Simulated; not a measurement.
# Pt4Tb2P4, PBE: a self-consistent calculation at fixed positions

Program: an electronic-structure code (development build), plane waves with its own PAW datasets. The cell is a known structure type with other elements put in, at an estimated volume. It was generated, and needn't be a real material.

## Input

Lengths are in Å, energies in eV and positions fractional. Keys for the starting density, mixing and convergence are left out.

```yaml
crystal:
  lattice:
    - [0.0, 8.07005154, 0.0]
    - [4.03502577, 0.0, 0.0]
    - [2.01751289, 2.01751289, -4.88096966]
  atoms:
    - { symbol: Pt, position: [0.375, 0.25, 0.5] }
    - { symbol: Pt, position: [0.875, 0.25, 0.5] }
    - { symbol: Pt, position: [0.125, 0.75, 0.5] }
    - { symbol: Pt, position: [0.625, 0.75, 0.5] }
    - { symbol: Tb, position: [0.0, 0.0, 0.0] }
    - { symbol: Tb, position: [0.5, 0.0, 0.0] }
    - { symbol: P, position: [0.188, 0.376, 0.248] }
    - { symbol: P, position: [0.688, 0.376, 0.248] }
    - { symbol: P, position: [0.312, 0.624, 0.752] }
    - { symbol: P, position: [0.812, 0.624, 0.752] }
kpoints:
  mp_grid: { grid: [3, 5, 4], shift: [0.5, 0.5, 0.0] }
magnetization:
  spin_polarized: true
scf:
  occupations: { method: fermi_dirac }
hamiltonian:
  pseudopotentials: { kind: paw }
  xc: pbe
basis:
  ecutwfc: 420
```

## Result

- Free energy: -73009.5301 eV per cell, -7300.9530 eV per atom (its zero depends on the PAW datasets)
- Energy extrapolated to zero smearing: -73009.3213 eV per cell
- Valence electrons: 130
- k-points at the start of the run: 31 (the crystal's symmetry wasn't imposed)
- Spin: collinear
- Total spin moment of the cell: about 0.0 μB

Electrons near each atom are the smooth valence density's integral over a sphere (radii in Å: Pt 1.40, Tb 1.40, P 1.39). The spheres may overlap, only waves up to 11 Å⁻¹ are summed, and the values aren't ionic charges. The spin moments are the program's own, from other spheres that don't overlap.

| Atom | Electrons | Spin moment, μB |
|---|---|---|
| Pt 1 | 17.49 | 0.00 |
| Pt 2 | 17.49 | 0.00 |
| Pt 3 | 17.49 | 0.00 |
| Pt 4 | 17.49 | 0.00 |
| Tb 5 | 16.83 | -5.77 |
| Tb 6 | 16.83 | 5.77 |
| P 7 | 5.25 | 0.00 |
| P 8 | 5.25 | 0.00 |
| P 9 | 5.25 | 0.00 |
| P 10 | 5.25 | 0.00 |

Long-wave Fourier components of the smooth valence density, as its integral over the cell times exp(-iG·r), in electrons:

| h k l | d, Å | Re | Im |
|---|---|---|---|
| 0 0 1 | 4.881 | -28.0 | 0.00 |
| 0 1 1 | 3.729 | 19.5 | 0.00 |
| 2 0 1 | 3.729 | 19.5 | 0.00 |
| 0 1 0 | 3.729 | 19.5 | 0.00 |
| 2 0 0 | 3.729 | 19.5 | 0.00 |
| 2 1 1 | 2.853 | -13.2 | 0.00 |
| 2 -1 0 | 2.853 | -13.2 | 0.00 |
| 0 1 2 | 2.533 | 22.9 | 0.00 |
| 2 0 2 | 2.533 | 22.9 | 0.00 |
| 0 1 -1 | 2.533 | 22.9 | 0.00 |
| 2 0 -1 | 2.533 | 22.9 | 0.00 |
| 2 1 2 | 2.463 | 54.5 | 0.00 |
| 2 -1 1 | 2.463 | 54.5 | 0.00 |
| 2 -1 -1 | 2.463 | 54.5 | 0.00 |

This state isn't known to be the ground state. An open f shell has many self-consistent states, and a run often ends in a higher one.
